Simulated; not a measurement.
# Li2Rh2Ga8, r2SCAN: a self-consistent calculation at fixed positions

Program: an electronic-structure code (development build), plane waves with its own PAW datasets. The cell is a known structure type with other elements put in, then strained and with its atoms displaced. It was generated, and needn't be a real material.

## Input

Lengths are in Å, energies in eV and positions fractional. Keys for the starting density, mixing and convergence are left out.

```yaml
crystal:
  lattice:
    - [0.079344, 5.992821, -0.012458]
    - [6.028931, 0.079344, -0.01278]
    - [3.065161, 3.046828, -5.272467]
  atoms:
    - { symbol: Li, position: [0.971438, 0.012652, 0.017325] }
    - { symbol: Li, position: [0.471546, 0.486869, 0.020968] }
    - { symbol: Rh, position: [0.207422, 0.226083, 0.492147] }
    - { symbol: Rh, position: [0.729036, 0.735021, 0.479544] }
    - { symbol: Ga, position: [0.672446, 0.514574, 0.2967] }
    - { symbol: Ga, position: [0.545496, 0.00841, 0.268341] }
    - { symbol: Ga, position: [0.047426, 0.168494, 0.315266] }
    - { symbol: Ga, position: [0.203304, 0.695535, 0.262767] }
    - { symbol: Ga, position: [0.785898, 0.26188, 0.77778] }
    - { symbol: Ga, position: [0.943455, 0.833409, 0.719797] }
    - { symbol: Ga, position: [0.502353, 0.954801, 0.760302] }
    - { symbol: Ga, position: [0.314402, 0.469517, 0.699428] }
kpoints:
  mp_grid: { grid: [4, 4, 4], shift: [0.0, 0.0, 0.5] }
magnetization:
  spin_polarized: false
scf:
  occupations: { method: gaussian, width: 0.129 }
  lower_state_search: "off"
hamiltonian:
  pseudopotentials: { kind: paw }
  xc: r2scan
basis:
  ecutwfc: 500
```

## Result

- Free energy: -43563.1024 eV per cell, -3630.2585 eV per atom (its zero depends on the PAW datasets)
- Energy extrapolated to zero smearing: -43563.0837 eV per cell
- Valence electrons: 144
- k-points at the start of the run: 32
- Spin: not polarised

Electrons near each atom are the smooth valence density's integral over a sphere (radii in Å: Li 1.40, Rh 1.40, Ga 1.40). The spheres may overlap, only waves up to 11 Å⁻¹ are summed, and the values aren't ionic charges.

| Atom | Electrons |
|---|---|
| Li 1 | 3.22 |
| Li 2 | 3.19 |
| Rh 3 | 17.06 |
| Rh 4 | 16.71 |
| Ga 5 | 12.20 |
| Ga 6 | 12.31 |
| Ga 7 | 12.93 |
| Ga 8 | 12.11 |
| Ga 9 | 12.18 |
| Ga 10 | 12.33 |
| Ga 11 | 12.06 |
| Ga 12 | 12.14 |

Long-wave Fourier components of the smooth valence density, as its integral over the cell times exp(-iG·r), in electrons:

| h k l | d, Å | Re | Im |
|---|---|---|---|
| 0 0 1 | 5.260 | -36.9 | -2.62 |
| 0 1 1 | 5.239 | 5.63 | 2.92 |
| 0 1 0 | 5.220 | 7.16 | 0.45 |
| 1 0 1 | 5.215 | -9.58 | 3.26 |
| 1 0 0 | 5.197 | -2.74 | 4.18 |
| 1 1 1 | 4.306 | 4.32 | 10.3 |
| 1 -1 0 | 4.194 | 17.1 | 11.0 |
| 1 1 2 | 3.342 | -1.89 | -14.9 |
| 1 1 0 | 3.322 | -10.2 | -2.58 |
| 1 -1 -1 | 3.279 | -22.4 | -1.32 |
| 1 -1 1 | 3.279 | -31.4 | -3.87 |
| 0 1 2 | 3.036 | 1.21 | 0.56 |
| 1 0 2 | 3.032 | -3.13 | -2.54 |
| 0 1 -1 | 3.026 | -0.97 | -3.12 |

This state isn't known to be the ground state.
